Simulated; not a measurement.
# Al2O4Cu2, a composed functional +U: a self-consistent calculation at fixed positions

Program: an electronic-structure code (development build), plane waves with its own PAW datasets. The cell matches entry 1537362 of the Crystallography Open Database, at 1.007 times its volume per atom.

## Input

Lengths are in Å, energies in eV and positions fractional. Keys for the starting density, mixing and convergence are left out.

```yaml
crystal:
  lattice:
    - [5.90928691, 0.0, 0.0]
    - [10.42548148, 5.5666966, 0.0]
    - [5.21274074, 1.30451317, 2.45870836]
  atoms:
    - { symbol: Al, position: [0.5, 0.25, 0.5] }
    - { symbol: Al, position: [0.5, 0.75, 0.5] }
    - { symbol: O, position: [0.12, 0.06, 0.12] }
    - { symbol: O, position: [0.12, 0.56, 0.12] }
    - { symbol: O, position: [0.88, 0.44, 0.88] }
    - { symbol: O, position: [0.88, 0.94, 0.88] }
    - { symbol: Cu, position: [0.0, 0.0, 0.0] }
    - { symbol: Cu, position: [0.0, 0.5, 0.0] }
kpoints:
  mp_grid: { grid: [7, 4, 7], shift: [0.0, 0.0, 0.0] }
magnetization:
  spin_polarized: true
scf:
  occupations: { method: gaussian, width: 0.0139 }
hamiltonian:
  pseudopotentials: { kind: paw }
  xc: { exchange: r2scan, correlation: pbe }
  hubbard:
    projectors: all-electron-ortho-atomic
    sites: [{ species: Cu, l: d, u: 4.28, j: 0.78 }]
basis:
  ecutwfc: 500
```

## Result

- Free energy: -16621.9965 eV per cell, -2077.7496 eV per atom (its zero depends on the PAW datasets)
- Energy extrapolated to zero smearing: -16621.9965 eV per cell
- Valence electrons: 68
- k-points at the start of the run: 60
- Spin: collinear, with every site's spin moment under 0.01 μB

Electrons near each atom are the smooth valence density's integral over a sphere (radii in Å: Al 1.40, O 0.95, Cu 1.40). The spheres may overlap, only waves up to 11 Å⁻¹ are summed, and the values aren't ionic charges.

| Atom | Electrons |
|---|---|
| Al 1 | 4.76 |
| Al 2 | 4.76 |
| O 3 | 5.96 |
| O 4 | 5.96 |
| O 5 | 5.96 |
| O 6 | 5.96 |
| Cu 7 | 18.39 |
| Cu 8 | 18.39 |

Long-wave Fourier components of the smooth valence density, as its integral over the cell times exp(-iG·r), in electrons:

| h k l | d, Å | Re | Im |
|---|---|---|---|
| 1 2 1 | 5.672 | 16.9 | 0.00 |
| 2 4 2 | 2.836 | 26.0 | 0.00 |
| 0 2 0 | 2.459 | 37.5 | 0.00 |
| 1 0 0 | 2.459 | 37.5 | 0.00 |
| 0 0 1 | 2.459 | 37.5 | 0.00 |
| 1 0 1 | 2.385 | 27.0 | 0.00 |
| 0 2 1 | 2.385 | 27.0 | 0.00 |
| 1 2 0 | 2.385 | 27.0 | 0.00 |
| 1 4 1 | 2.146 | 10.7 | 0.00 |
| 2 2 1 | 2.146 | 10.7 | 0.00 |
| 1 2 2 | 2.146 | 10.7 | 0.00 |
| 2 2 2 | 2.007 | 13.1 | 0.00 |
| 1 4 2 | 2.007 | 13.1 | 0.00 |
| 2 4 1 | 2.007 | 13.1 | 0.00 |

This state isn't known to be the ground state.
